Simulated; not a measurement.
# Ba2CaMoO6, a composed functional: a self-consistent calculation at fixed positions

Program: an electronic-structure code (development build), plane waves with its own PAW datasets. The cell is a slab in vacuum. It was generated, and needn't be a real material.

## Input

Lengths are in Å, energies in eV and positions fractional. Keys for the starting density, mixing and convergence are left out.

```yaml
crystal:
  lattice:
    - [5.912602, 0.0, 0.0]
    - [2.929103, 5.102483, 0.0]
    - [0.0, 0.0, 21.04698555]
  atoms:
    - { symbol: Ba, position: [0.45614, 0.443577, 0.52871926] }
    - { symbol: Ba, position: [0.775853, 0.791785, 0.4126521] }
    - { symbol: Ca, position: [0.155309, 0.116302, 0.47541806] }
    - { symbol: Mo, position: [0.798749, 0.811841, 0.59614169] }
    - { symbol: O, position: [0.96591, 0.524884, 0.53805905] }
    - { symbol: O, position: [0.51804, 0.90678, 0.54269623] }
    - { symbol: O, position: [0.315897, 0.78286, 0.40923271] }
    - { symbol: O, position: [0.786715, 0.303116, 0.40385831] }
    - { symbol: O, position: [0.273988, 0.356566, 0.41167501] }
    - { symbol: O, position: [0.975938, 0.946044, 0.5339167] }
kpoints:
  mp_grid: { grid: [4, 4, 1], shift: [0.5, 0.0, 0.0] }
magnetization:
  spin_polarized: false
scf:
  occupations: { method: cold, width: 0.0179 }
  lower_state_search: "off"
hamiltonian:
  pseudopotentials: { kind: paw }
  xc: { exchange: { rpbe: 0.36, slater: 0.64 }, correlation: lyp }
efield:
  axis: 3
  dipole_correction: true
  amplitude: -0.043
basis:
  ecutwfc: 420
```

## Result

- Free energy: -21560.6721 eV per cell, -2156.0672 eV per atom (its zero depends on the PAW datasets)
- Energy extrapolated to zero smearing: -21560.6724 eV per cell
- Valence electrons: 80
- k-points at the start of the run: 8
- Spin: not polarised

Electrons near each atom are the smooth valence density's integral over a sphere (radii in Å: Ba 1.40, Ca 1.40, Mo 1.40, O 0.95). The spheres may overlap, only waves up to 11 Å⁻¹ are summed, and the values aren't ionic charges.

| Atom | Electrons |
|---|---|
| Ba 1 | 7.34 |
| Ba 2 | 7.30 |
| Ca 3 | 8.81 |
| Mo 4 | 12.93 |
| O 5 | 5.58 |
| O 6 | 5.63 |
| O 7 | 5.35 |
| O 8 | 5.30 |
| O 9 | 5.35 |
| O 10 | 5.54 |

Long-wave Fourier components of the smooth valence density, as its integral over the cell times exp(-iG·r), in electrons:

| h k l | d, Å | Re | Im |
|---|---|---|---|
| 0 0 1 | 21.047 | -71.3 | -2.65 |
| 0 0 2 | 10.524 | 48.9 | 3.62 |
| 0 0 3 | 7.016 | -21.3 | -1.73 |
| 0 0 4 | 5.262 | -2.28 | -3.04 |
| 1 0 0 | 5.128 | 6.16 | 5.91 |
| 1 1 0 | 5.104 | -10.1 | 3.25 |
| 0 1 0 | 5.103 | 5.71 | 10.3 |
| 1 0 1 | 4.982 | -12.2 | -2.23 |
| 1 0 -1 | 4.982 | 0.89 | -5.35 |
| 1 1 1 | 4.960 | 3.08 | -7.52 |
| 1 1 -1 | 4.960 | 14.0 | 3.34 |
| 0 1 1 | 4.959 | -12.0 | -5.37 |
| 0 1 -1 | 4.959 | 1.34 | -11.0 |
| 1 0 2 | 4.610 | 15.3 | -3.82 |

This state isn't known to be the ground state.
